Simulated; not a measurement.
# O8Br4, a composed functional: a self-consistent calculation at fixed positions

Program: an electronic-structure code (development build), plane waves with its own PAW datasets. The cell is disordered. It was generated, and needn't be a real material.

## Input

Lengths are in Å, energies in eV and positions fractional. Keys for the starting density, mixing and convergence are left out.

```yaml
crystal:
  lattice:
    - [5.518562, -0.705439, 0.594539]
    - [0.0716, 6.695647, -0.143081]
    - [0.750644, 0.294597, 5.678909]
  atoms:
    - { symbol: O, position: [0.953146, 0.306536, 0.141525] }
    - { symbol: O, position: [0.967277, 0.91235, 0.902689] }
    - { symbol: O, position: [0.277781, 0.125492, 0.983973] }
    - { symbol: O, position: [0.087578, 0.65582, 0.674681] }
    - { symbol: Br, position: [0.260476, 0.332264, 0.459762] }
    - { symbol: Br, position: [0.198055, 0.730216, 0.193523] }
    - { symbol: Br, position: [0.721346, 0.135963, 0.667695] }
    - { symbol: Br, position: [0.595583, 0.661897, 0.736893] }
    - { symbol: O, position: [0.725501, 0.55859, 0.284004] }
    - { symbol: O, position: [0.332463, 0.947175, 0.535963] }
    - { symbol: O, position: [0.723816, 0.891025, 0.311121] }
    - { symbol: O, position: [0.590906, 0.347097, 0.042284] }
kpoints:
  mp_grid: { grid: [4, 3, 3], shift: [0.0, 0.0, 0.0] }
magnetization:
  spin_polarized: false
scf:
  occupations: { method: cold, width: 0.0273 }
  lower_state_search: "off"
hamiltonian:
  pseudopotentials: { kind: paw }
  xc:
    exchange: { pbe: { weight: 1.0, kappa: 0.932, mu: 0.1226 } }
    correlation: pbesol
basis:
  ecutwfc: 420
```

## Result

- Free energy: -15391.3064 eV per cell, -1282.6089 eV per atom (its zero depends on the PAW datasets)
- Energy extrapolated to zero smearing: -15391.3057 eV per cell
- Valence electrons: 76
- k-points at the start of the run: 19
- Spin: not polarised

Electrons near each atom are the smooth valence density's integral over a sphere (radii in Å: O 0.95, Br 1.40). The spheres may overlap, only waves up to 11 Å⁻¹ are summed, and the values aren't ionic charges.

| Atom | Electrons |
|---|---|
| O 1 | 5.06 |
| O 2 | 5.07 |
| O 3 | 5.08 |
| O 4 | 5.11 |
| Br 5 | 5.59 |
| Br 6 | 5.54 |
| Br 7 | 5.58 |
| Br 8 | 5.58 |
| O 9 | 5.10 |
| O 10 | 5.10 |
| O 11 | 5.08 |
| O 12 | 5.09 |

Long-wave Fourier components of the smooth valence density, as its integral over the cell times exp(-iG·r), in electrons:

| h k l | d, Å | Re | Im |
|---|---|---|---|
| 0 1 0 | 6.639 | 2.09 | 2.37 |
| 0 0 1 | 5.575 | 1.34 | -2.74 |
| 1 0 0 | 5.403 | 1.38 | 1.39 |
| 1 -1 0 | 4.482 | 1.36 | -7.30 |
| 1 0 1 | 4.431 | 8.07 | 1.85 |
| 0 1 1 | 4.402 | -3.06 | -1.32 |
| 0 1 -1 | 4.148 | 3.08 | -12.7 |
| 1 1 0 | 3.950 | 0.38 | -0.93 |
| 1 -1 1 | 3.787 | 7.52 | -7.95 |
| 1 1 1 | 3.591 | 1.76 | 2.52 |
| 1 0 -1 | 3.494 | -0.79 | 2.02 |
| 0 2 0 | 3.319 | -3.31 | 2.64 |
| 1 -1 -1 | 3.258 | 3.52 | -4.93 |
| 1 -2 0 | 3.006 | -0.01 | 2.41 |

This state isn't known to be the ground state.
